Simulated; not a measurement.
# Ho4Si8Co4, PBE: a self-consistent calculation at fixed positions

Program: an electronic-structure code (development build), plane waves with its own PAW datasets. The cell is a slab in vacuum. It was generated, and needn't be a real material.

## Input

Lengths are in Å, energies in eV and positions fractional. Keys for the starting density, mixing and convergence are left out.

```yaml
crystal:
  lattice:
    - [3.897296, 0.0, 0.0]
    - [-1.85648, 7.976067, 0.0]
    - [0.0, 0.0, 19.169013]
  atoms:
    - { symbol: Ho, position: [0.887509, 0.767031, 0.152453] }
    - { symbol: Ho, position: [0.865787, 0.75295, 0.356251] }
    - { symbol: Ho, position: [0.100298, 0.211424, 0.049257] }
    - { symbol: Ho, position: [0.097206, 0.193762, 0.258717] }
    - { symbol: Si, position: [0.75211, 0.488388, 0.049518] }
    - { symbol: Si, position: [0.717116, 0.469139, 0.255208] }
    - { symbol: Si, position: [0.237414, 0.495186, 0.152924] }
    - { symbol: Si, position: [0.233535, 0.47763, 0.357348] }
    - { symbol: Si, position: [0.544479, 0.069349, 0.150167] }
    - { symbol: Si, position: [0.547606, 0.049741, 0.35849] }
    - { symbol: Si, position: [0.471197, 0.918231, 0.049583] }
    - { symbol: Si, position: [0.450918, 0.904663, 0.254741] }
    - { symbol: Co, position: [0.327206, 0.629359, 0.052042] }
    - { symbol: Co, position: [0.330153, 0.618565, 0.257432] }
    - { symbol: Co, position: [0.667338, 0.351561, 0.150867] }
    - { symbol: Co, position: [0.675329, 0.332464, 0.357079] }
kpoints:
  mp_grid: { grid: [5, 3, 1], shift: [0.5, 0.5, 0.0] }
magnetization:
  spin_polarized: false
scf:
  occupations: { method: fermi_dirac }
  lower_state_search: "off"
hamiltonian:
  pseudopotentials: { kind: paw }
  xc: pbe
basis:
  ecutwfc: 420
```

## Result

- Free energy: -70864.3629 eV per cell, -4429.0227 eV per atom (its zero depends on the PAW datasets)
- Energy extrapolated to zero smearing: -70862.9225 eV per cell
- Valence electrons: 184
- k-points at the start of the run: 8
- Spin: not polarised

Electrons near each atom are the smooth valence density's integral over a sphere (radii in Å: Ho 1.40, Si 1.40, Co 1.39). The spheres may overlap, only waves up to 11 Å⁻¹ are summed, and the values aren't ionic charges.

| Atom | Electrons |
|---|---|
| Ho 1 | 19.05 |
| Ho 2 | 18.97 |
| Ho 3 | 18.96 |
| Ho 4 | 19.06 |
| Si 5 | 3.67 |
| Si 6 | 4.02 |
| Si 7 | 3.98 |
| Si 8 | 3.67 |
| Si 9 | 3.69 |
| Si 10 | 3.41 |
| Si 11 | 3.38 |
| Si 12 | 3.68 |
| Co 13 | 17.05 |
| Co 14 | 17.46 |
| Co 15 | 17.47 |
| Co 16 | 17.05 |

Long-wave Fourier components of the smooth valence density, as its integral over the cell times exp(-iG·r), in electrons:

| h k l | d, Å | Re | Im |
|---|---|---|---|
| 0 0 1 | 19.169 | 39.0 | -132 |
| 0 0 2 | 9.585 | -32.4 | -20.3 |
| 0 1 0 | 7.976 | -28.3 | -3.06 |
| 0 1 1 | 7.364 | -6.57 | 16.0 |
| 0 1 -1 | 7.364 | -5.49 | -24.7 |
| 0 0 3 | 6.390 | 27.1 | -21.5 |
| 0 1 2 | 6.131 | 3.30 | 1.88 |
| 0 1 -2 | 6.131 | 5.77 | -5.44 |
| 0 1 3 | 4.987 | -0.58 | -0.14 |
| 0 1 -3 | 4.987 | -6.59 | -10.7 |
| 0 0 4 | 4.792 | -15.0 | -36.2 |
| 0 1 4 | 4.108 | -1.42 | -5.79 |
| 0 1 -4 | 4.108 | 11.7 | -17.1 |
| 0 2 0 | 3.988 | -56.4 | -13.8 |

This state isn't known to be the ground state.
